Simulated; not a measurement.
# SNCH3, a composed functional: a self-consistent calculation at fixed positions

Program: an electronic-structure code (development build), plane waves with its own PAW datasets. The system is an isolated atom, molecule or cluster in a periodic box.

## Input

Lengths are in Å, energies in eV and positions fractional. Keys for the starting density, mixing and convergence are left out.

```yaml
crystal:
  lattice:
    - [10.598721, 0.0, 0.0]
    - [0.0, 9.880297, 0.0]
    - [0.0, 0.0, 9.821065]
  atoms:
    - { symbol: S, position: [0.522785803, 0.392641204, 0.395487707] }
    - { symbol: "N", position: [0.428758566, 0.527317595, 0.436623658] }
    - { symbol: C, position: [0.408936458, 0.505319957, 0.583149689], spin: 2.0 }
    - { symbol: H, position: [0.640211727, 0.450486168, 0.410224625] }
    - { symbol: H, position: [0.481706391, 0.607358796, 0.422040875] }
    - { symbol: H, position: [0.359788273, 0.416291878, 0.604512293] }
kpoints:
  mp_grid: { grid: [1, 1, 1], shift: [0.0, 0.0, 0.0] }
magnetization:
  spin_polarized: true
scf:
  occupations: { method: gaussian, width: 0.0116 }
hamiltonian:
  pseudopotentials: { kind: paw }
  xc:
    exchange: { pbe: { weight: 1.0, kappa: 0.592, mu: 0.2057 } }
    correlation: lyp
basis:
  ecutwfc: 420
```

## Result

- Free energy: -1573.3423 eV per cell, -262.2237 eV per atom (its zero depends on the PAW datasets)
- Energy extrapolated to zero smearing: -1573.3423 eV per cell
- Valence electrons: 18
- k-points at the start of the run: 1
- Spin: collinear
- Total spin moment of the cell: about 0.0 μB

Electrons near each atom are the smooth valence density's integral over a sphere (radii in Å: S 1.32, N 1.02, C 1.06, H 0.66). The spheres may overlap, only waves up to 11 Å⁻¹ are summed, and the values aren't ionic charges. The spin moments are the program's own, from other spheres that don't overlap.

| Atom | Electrons | Spin moment, μB |
|---|---|---|
| S 1 | 5.72 | -0.01 |
| N 2 | 5.38 | 0.02 |
| C 3 | 3.95 | -0.01 |
| H 4 | 0.74 | 0.00 |
| H 5 | 1.03 | 0.00 |
| H 6 | 0.94 | 0.00 |

Long-wave Fourier components of the smooth valence density, as its integral over the cell times exp(-iG·r), in electrons:

| h k l | d, Å | Re | Im |
|---|---|---|---|
| 1 0 0 | 10.599 | -15.3 | -3.58 |
| 0 1 0 | 9.880 | -15.3 | -2.65 |
| 0 0 1 | 9.821 | -14.3 | -3.55 |
| 1 1 0 | 7.227 | 13.8 | 5.77 |
| 1 -1 0 | 7.227 | 12.1 | 1.17 |
| 1 0 1 | 7.204 | 13.5 | 6.52 |
| 1 0 -1 | 7.204 | 10.9 | -0.36 |
| 0 1 1 | 6.965 | 10.9 | 4.40 |
| 0 1 -1 | 6.965 | 13.7 | -0.84 |
| 1 1 1 | 5.821 | -10.8 | -7.70 |
| 1 1 -1 | 5.821 | -11.4 | -1.31 |
| 1 -1 1 | 5.821 | -12.2 | -3.34 |
| 1 -1 -1 | 5.821 | -7.21 | 0.46 |
| 2 0 0 | 5.299 | 9.04 | 5.43 |

This state isn't known to be the ground state.
